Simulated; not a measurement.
# F6Rb2Co, a composed functional +U: a self-consistent calculation at fixed positions

Program: an electronic-structure code (development build), plane waves with its own PAW datasets. The cell is a slab in vacuum. It was generated, and needn't be a real material.

## Input

Lengths are in Å, energies in eV and positions fractional. Keys for the starting density, mixing and convergence are left out.

```yaml
crystal:
  lattice:
    - [8.521261, 0.0, 0.0]
    - [0.21305, 6.143586, 0.0]
    - [0.0, 0.0, 18.99205858]
  atoms:
    - { symbol: F, position: [0.086314, 0.281918, 0.51371717] }
    - { symbol: F, position: [0.283777, 0.09482, 0.45275168] }
    - { symbol: F, position: [0.588903, 0.381863, 0.55244452] }
    - { symbol: F, position: [0.903476, 0.089491, 0.44951508] }
    - { symbol: F, position: [0.58371, 0.772282, 0.55150638] }
    - { symbol: F, position: [0.088052, 0.884859, 0.51714889] }
    - { symbol: Rb, position: [0.344467, 0.590192, 0.45324678] }
    - { symbol: Rb, position: [0.850159, 0.594106, 0.44755549] }
    - { symbol: Co, position: [0.09542, 0.098193, 0.45083513] }
kpoints:
  mp_grid: { grid: [2, 3, 1], shift: [0.5, 0.5, 0.0] }
magnetization:
  spin_polarized: true
scf:
  occupations: { method: fermi_dirac, width: 0.0216 }
hamiltonian:
  pseudopotentials: { kind: paw }
  xc: { exchange: { pbe: 0.82, b88: 0.18 }, correlation: pbesol }
  hubbard:
    projectors: all-electron-ortho-atomic
    sites: [{ species: Co, l: d, u_eff: 2.01 }]
efield:
  axis: 3
  dipole_correction: true
basis:
  ecutwfc: 420
```

## Result

- Free energy: -16541.6543 eV per cell, -1837.9616 eV per atom (its zero depends on the PAW datasets)
- Energy extrapolated to zero smearing: -16541.6543 eV per cell
- Valence electrons: 77
- k-points at the start of the run: 3
- Spin: collinear
- Total spin moment of the cell: about 3.0 μB

Electrons near each atom are the smooth valence density's integral over a sphere (radii in Å: F 0.96, Rb 1.40, Co 1.39). The spheres may overlap, only waves up to 11 Å⁻¹ are summed, and the values aren't ionic charges. The spin moments are the program's own, from other spheres that don't overlap.

| Atom | Electrons | Spin moment, μB |
|---|---|---|
| F 1 | 6.76 | 0.04 |
| F 2 | 6.82 | 0.06 |
| F 3 | 6.44 | 0.51 |
| F 4 | 6.79 | 0.05 |
| F 5 | 6.45 | 0.48 |
| F 6 | 6.66 | 0.14 |
| Rb 7 | 7.43 | 0.00 |
| Rb 8 | 7.42 | 0.00 |
| Co 9 | 19.64 | 1.36 |

Eigenvalues of the Hubbard occupation matrices (spin up; spin down):

- Co 9 3d: 0.43 0.97 0.99 0.99 1.00; 0.20 0.26 0.36 0.98 1.00

Long-wave Fourier components of the smooth valence density, as its integral over the cell times exp(-iG·r), in electrons:

| h k l | d, Å | Re | Im |
|---|---|---|---|
| 0 0 1 | 18.992 | -73.1 | -8.36 |
| 0 0 2 | 9.496 | 62.2 | 15.2 |
| 1 0 0 | 8.516 | 17.4 | -11.9 |
| 1 0 1 | 7.771 | -21.9 | 3.51 |
| 1 0 -1 | 7.771 | -12.1 | 20.0 |
| 1 0 2 | 6.340 | 24.8 | 3.98 |
| 1 0 -2 | 6.340 | 6.58 | -26.2 |
| 0 0 3 | 6.331 | -46.4 | -19.4 |
| 0 1 0 | 6.144 | 11.7 | -8.56 |
| 0 1 1 | 5.845 | -14.6 | 3.75 |
| 0 1 -1 | 5.845 | -8.21 | 12.8 |
| 0 1 2 | 5.158 | 16.4 | 1.14 |
| 0 1 -2 | 5.158 | 4.34 | -15.9 |
| 1 0 3 | 5.081 | -25.8 | -9.47 |

This state isn't known to be the ground state.
